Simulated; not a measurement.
# Rb4Ge2As4, a composed functional: a self-consistent calculation at fixed positions

Program: an electronic-structure code (development build), plane waves with its own PAW datasets. The cell is a known structure type with other elements put in, then strained and with its atoms displaced. It was generated, and needn't be a real material.

## Input

Lengths are in Å, energies in eV and positions fractional. Keys for the starting density, mixing and convergence are left out.

```yaml
crystal:
  lattice:
    - [0.000898, -0.019098, 6.603055]
    - [6.648162, -3.566421, 3.312688]
    - [6.642182, 3.556809, -3.310865]
  atoms:
    - { symbol: Rb, position: [0.35971, 0.010342, 0.698398] }
    - { symbol: Rb, position: [0.667545, 0.989802, 0.303852] }
    - { symbol: Rb, position: [0.174318, 0.688677, 0.016951] }
    - { symbol: Rb, position: [0.823826, 0.308867, 0.96887] }
    - { symbol: Ge, position: [0.257359, 0.498475, 0.505707] }
    - { symbol: Ge, position: [0.749842, 0.496991, 0.496049] }
    - { symbol: As, position: [0.334002, 0.793238, 0.434422] }
    - { symbol: As, position: [0.668705, 0.227953, 0.573965] }
    - { symbol: As, position: [0.157412, 0.424263, 0.764726] }
    - { symbol: As, position: [0.81437, 0.566955, 0.226132] }
kpoints:
  mp_grid: { grid: [4, 3, 3], shift: [0.5, 0.5, 0.5] }
magnetization:
  spin_polarized: false
scf:
  occupations: { method: fermi_dirac, width: 0.0741 }
  lower_state_search: "off"
hamiltonian:
  pseudopotentials: { kind: paw }
  xc: { exchange: { rpw86: 0.15, pbe: 0.85 }, correlation: lda }
basis:
  ecutwfc: 420
```

## Result

- Free energy: -41526.3850 eV per cell, -4152.6385 eV per atom (its zero depends on the PAW datasets)
- Energy extrapolated to zero smearing: -41526.3846 eV per cell
- Valence electrons: 124
- k-points at the start of the run: 18
- Spin: not polarised

Electrons near each atom are the smooth valence density's integral over a sphere (radii in Å: Rb 1.40, Ge 1.40, As 1.40). The spheres may overlap, only waves up to 11 Å⁻¹ are summed, and the values aren't ionic charges.

| Atom | Electrons |
|---|---|
| Rb 1 | 7.50 |
| Rb 2 | 7.49 |
| Rb 3 | 7.48 |
| Rb 4 | 7.49 |
| Ge 5 | 13.02 |
| Ge 6 | 13.18 |
| As 7 | 14.10 |
| As 8 | 14.20 |
| As 9 | 14.22 |
| As 10 | 14.17 |

Long-wave Fourier components of the smooth valence density, as its integral over the cell times exp(-iG·r), in electrons:

| h k l | d, Å | Re | Im |
|---|---|---|---|
| 0 1 1 | 6.645 | 33.5 | -0.04 |
| 0 1 0 | 6.269 | -35.1 | -1.44 |
| 0 0 1 | 6.261 | -37.0 | 1.53 |
| 1 1 0 | 5.914 | -0.20 | -3.21 |
| 1 0 -1 | 5.913 | -0.26 | -0.55 |
| 1 1 -1 | 4.850 | 2.34 | 1.89 |
| 1 0 0 | 4.823 | -2.65 | 1.82 |
| 1 2 0 | 3.920 | 23.4 | 1.07 |
| 1 0 -2 | 3.916 | -20.2 | -2.93 |
| 1 -1 -1 | 3.905 | 23.0 | 3.26 |
| 1 1 1 | 3.902 | -21.0 | -0.56 |
| 0 2 1 | 3.761 | -25.4 | -6.00 |
| 0 1 2 | 3.757 | -22.5 | 3.59 |
| 1 2 1 | 3.679 | -2.11 | 1.47 |

This state isn't known to be the ground state.
